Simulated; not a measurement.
# AgMgAs, r2SCAN: a self-consistent calculation at fixed positions

Program: an electronic-structure code (development build), plane waves with its own PAW datasets. The cell matches entry 1509198 of the Crystallography Open Database, at 1.001 times its volume per atom.

## Input

Lengths are in Å, energies in eV and positions fractional. Keys for the starting density, mixing and convergence are left out.

```yaml
crystal:
  lattice:
    - [0.0, 3.120829, 3.120829]
    - [3.120829, 0.0, 3.120829]
    - [3.120829, 3.120829, 0.0]
  atoms:
    - { symbol: Ag, position: [0.25, 0.25, 0.25] }
    - { symbol: Mg, position: [0.0, 0.0, 0.0] }
    - { symbol: As, position: [0.5, 0.5, 0.5] }
kpoints:
  mp_grid: { grid: [5, 5, 5], shift: [0.0, 0.0, 0.0] }
magnetization:
  spin_polarized: false
scf:
  occupations: { method: fermi_dirac }
  lower_state_search: "off"
hamiltonian:
  pseudopotentials: { kind: paw }
  xc: r2scan
basis:
  ecutwfc: 500
```

## Result

- Free energy: -14395.6618 eV per cell, -4798.5539 eV per atom (its zero depends on the PAW datasets)
- Energy extrapolated to zero smearing: -14395.6564 eV per cell
- Valence electrons: 44
- k-points at the start of the run: 10
- Spin: not polarised

Electrons near each atom are the smooth valence density's integral over a sphere (radii in Å: Ag 1.40, Mg 1.40, As 1.40). The spheres may overlap, only waves up to 11 Å⁻¹ are summed, and the values aren't ionic charges.

| Atom | Electrons |
|---|---|
| Ag 1 | 18.24 |
| Mg 2 | 8.86 |
| As 3 | 14.08 |

Long-wave Fourier components of the smooth valence density, as its integral over the cell times exp(-iG·r), in electrons:

| h k l | d, Å | Re | Im |
|---|---|---|---|
| 0 0 1 | 3.604 | -3.67 | -14.2 |
| 0 1 0 | 3.604 | -3.67 | -14.2 |
| 1 0 0 | 3.604 | -3.67 | -14.2 |
| 1 1 1 | 3.604 | -3.67 | 14.2 |
| 0 1 1 | 3.121 | 4.50 | 0.00 |
| 1 0 1 | 3.121 | 4.50 | 0.00 |
| 1 1 0 | 3.121 | 4.50 | 0.00 |
| 0 1 -1 | 2.207 | 23.3 | 0.00 |
| 1 0 -1 | 2.207 | 23.3 | 0.00 |
| 1 1 2 | 2.207 | 23.3 | 0.00 |
| 1 2 1 | 2.207 | 23.3 | 0.00 |
| 1 -1 0 | 2.207 | 23.3 | 0.00 |
| 2 1 1 | 2.207 | 23.3 | 0.00 |
| 0 1 2 | 1.882 | -1.12 | 7.58 |

This state isn't known to be the ground state.
